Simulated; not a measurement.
# Se2Ge4La4, BLYP: a self-consistent calculation at fixed positions

Program: an electronic-structure code (development build), plane waves with its own PAW datasets. The cell is a known structure type with other elements put in, then strained and with its atoms displaced. It was generated, and needn't be a real material.

## Input

Lengths are in Å, energies in eV and positions fractional. Keys for the starting density, mixing and convergence are left out.

```yaml
crystal:
  lattice:
    - [7.326271, -0.016356, 0.077621]
    - [-0.016356, 7.471331, -0.06533]
    - [0.044797, -0.037704, 4.271683]
  atoms:
    - { symbol: Se, position: [0.007315, 0.000807, 0.979289] }
    - { symbol: Se, position: [0.50939, 0.497986, 0.012645] }
    - { symbol: Ge, position: [0.395093, 0.879168, 0.009387] }
    - { symbol: Ge, position: [0.117624, 0.37627, 0.015108] }
    - { symbol: Ge, position: [0.621619, 0.133013, 0.986757] }
    - { symbol: Ge, position: [0.869251, 0.605089, 0.0221] }
    - { symbol: La, position: [0.178759, 0.679452, 0.474284] }
    - { symbol: La, position: [0.320254, 0.172489, 0.501965] }
    - { symbol: La, position: [0.811149, 0.312893, 0.472321] }
    - { symbol: La, position: [0.683596, 0.806225, 0.498301] }
kpoints:
  mp_grid: { grid: [3, 3, 4], shift: [0.5, 0.0, 0.0] }
magnetization:
  spin_polarized: false
scf:
  occupations: { method: fermi_dirac }
  lower_state_search: "off"
hamiltonian:
  pseudopotentials: { kind: paw }
  xc: blyp
basis:
  ecutwfc: 420
```

## Result

- Free energy: -53263.0215 eV per cell, -5326.3021 eV per atom (its zero depends on the PAW datasets)
- Energy extrapolated to zero smearing: -53262.9352 eV per cell
- Valence electrons: 132
- k-points at the start of the run: 19
- Spin: not polarised

Electrons near each atom are the smooth valence density's integral over a sphere (radii in Å: Se 1.40, Ge 1.40, La 1.40). The spheres may overlap, only waves up to 11 Å⁻¹ are summed, and the values aren't ionic charges.

| Atom | Electrons |
|---|---|
| Se 1 | 14.98 |
| Se 2 | 14.99 |
| Ge 3 | 13.17 |
| Ge 4 | 13.16 |
| Ge 5 | 13.18 |
| Ge 6 | 13.22 |
| La 7 | 8.29 |
| La 8 | 8.32 |
| La 9 | 8.35 |
| La 10 | 8.33 |

Long-wave Fourier components of the smooth valence density, as its integral over the cell times exp(-iG·r), in electrons:

| h k l | d, Å | Re | Im |
|---|---|---|---|
| 0 1 0 | 7.470 | -1.37 | -1.81 |
| 1 0 0 | 7.325 | -1.40 | 2.33 |
| 1 -1 0 | 5.241 | -3.71 | -2.09 |
| 1 1 0 | 5.219 | -3.15 | -3.94 |
| 0 0 1 | 4.271 | 46.3 | -3.88 |
| 0 1 -1 | 3.736 | -2.52 | -7.38 |
| 0 2 0 | 3.735 | 12.2 | -0.77 |
| 1 0 1 | 3.724 | -1.17 | 1.28 |
| 0 1 1 | 3.680 | 0.17 | 3.47 |
| 2 0 0 | 3.663 | 13.3 | -3.15 |
| 1 0 -1 | 3.656 | -0.63 | 1.46 |
| 1 -1 1 | 3.356 | 4.19 | 1.80 |
| 1 -2 0 | 3.333 | -12.7 | -0.24 |
| 1 2 0 | 3.322 | 17.3 | -0.68 |

This state isn't known to be the ground state.
